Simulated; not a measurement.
# In2Li3S2, PBE with spin-orbit coupling: a self-consistent calculation at fixed positions

Program: an electronic-structure code (development build), plane waves with its own PAW datasets. The cell is a known structure type with other elements put in, at an estimated volume. It was generated, and needn't be a real material.

## Input

Lengths are in Å, energies in eV and positions fractional. Keys for the starting density, mixing and convergence are left out.

```yaml
crystal:
  lattice:
    - [0.0, -3.029777, 4.351803]
    - [2.566303, -1.610464, -4.351803]
    - [2.911946, 1.610464, 4.351803]
  atoms:
    - { symbol: In, position: [0.0, 0.0, 0.0] }
    - { symbol: Li, position: [0.0, 0.5, 0.5] }
    - { symbol: Li, position: [0.5, 0.0, 0.5] }
    - { symbol: Li, position: [0.0, 0.0, 0.5] }
    - { symbol: S, position: [0.721, 0.279, 0.837] }
    - { symbol: S, position: [0.279, 0.721, 0.163] }
    - { symbol: In, position: [0.5, 0.5, 0.5] }
kpoints:
  mp_grid: { grid: [4, 4, 4], shift: [0.0, 0.0, 0.0] }
magnetization:
  noncollinear: true
  spin_orbit: true
scf:
  occupations: { method: fermi_dirac }
hamiltonian:
  pseudopotentials: { kind: paw_fr }
  xc: pbe
basis:
  ecutwfc: 420
```

## Result

- Free energy: -13619.6382 eV per cell, -1945.6626 eV per atom (its zero depends on the PAW datasets)
- Energy extrapolated to zero smearing: -13619.6098 eV per cell
- Valence electrons: 47
- k-points at the start of the run: 64 (the crystal's symmetry wasn't imposed)
- Spin: spinor wavefunctions, with every site's spin moment under 0.01 μB

Electrons near each atom are the smooth valence density's integral over a sphere (radii in Å: In 1.40, Li 1.40, S 1.32). The spheres may overlap, only waves up to 11 Å⁻¹ are summed, and the values aren't ionic charges.

| Atom | Electrons |
|---|---|
| In 1 | 11.41 |
| Li 2 | 3.59 |
| Li 3 | 3.59 |
| Li 4 | 3.59 |
| S 5 | 5.34 |
| S 6 | 5.34 |
| In 7 | 11.44 |

Long-wave Fourier components of the smooth valence density, as its integral over the cell times exp(-iG·r), in electrons:

| h k l | d, Å | Re | Im |
|---|---|---|---|
| 0 0 1 | 4.543 | -2.56 | 0.00 |
| 1 0 0 | 4.352 | 0.82 | 0.00 |
| 0 1 0 | 4.352 | 0.82 | 0.00 |
| 1 -1 1 | 4.352 | 0.82 | 0.00 |
| 0 1 -1 | 3.808 | 8.90 | 0.00 |
| 1 0 1 | 3.808 | 8.90 | 0.00 |
| 1 -1 0 | 3.808 | 8.90 | 0.00 |
| 1 0 -1 | 2.736 | 15.4 | 0.00 |
| 1 -1 2 | 2.736 | 15.4 | 0.00 |
| 0 1 1 | 2.736 | 15.4 | 0.00 |
| 1 1 0 | 2.651 | 15.8 | 0.00 |
| 2 -1 1 | 2.651 | 15.8 | 0.00 |
| 1 -2 1 | 2.651 | 15.8 | 0.00 |
| 0 1 -2 | 2.344 | -0.60 | 0.00 |

This state isn't known to be the ground state.
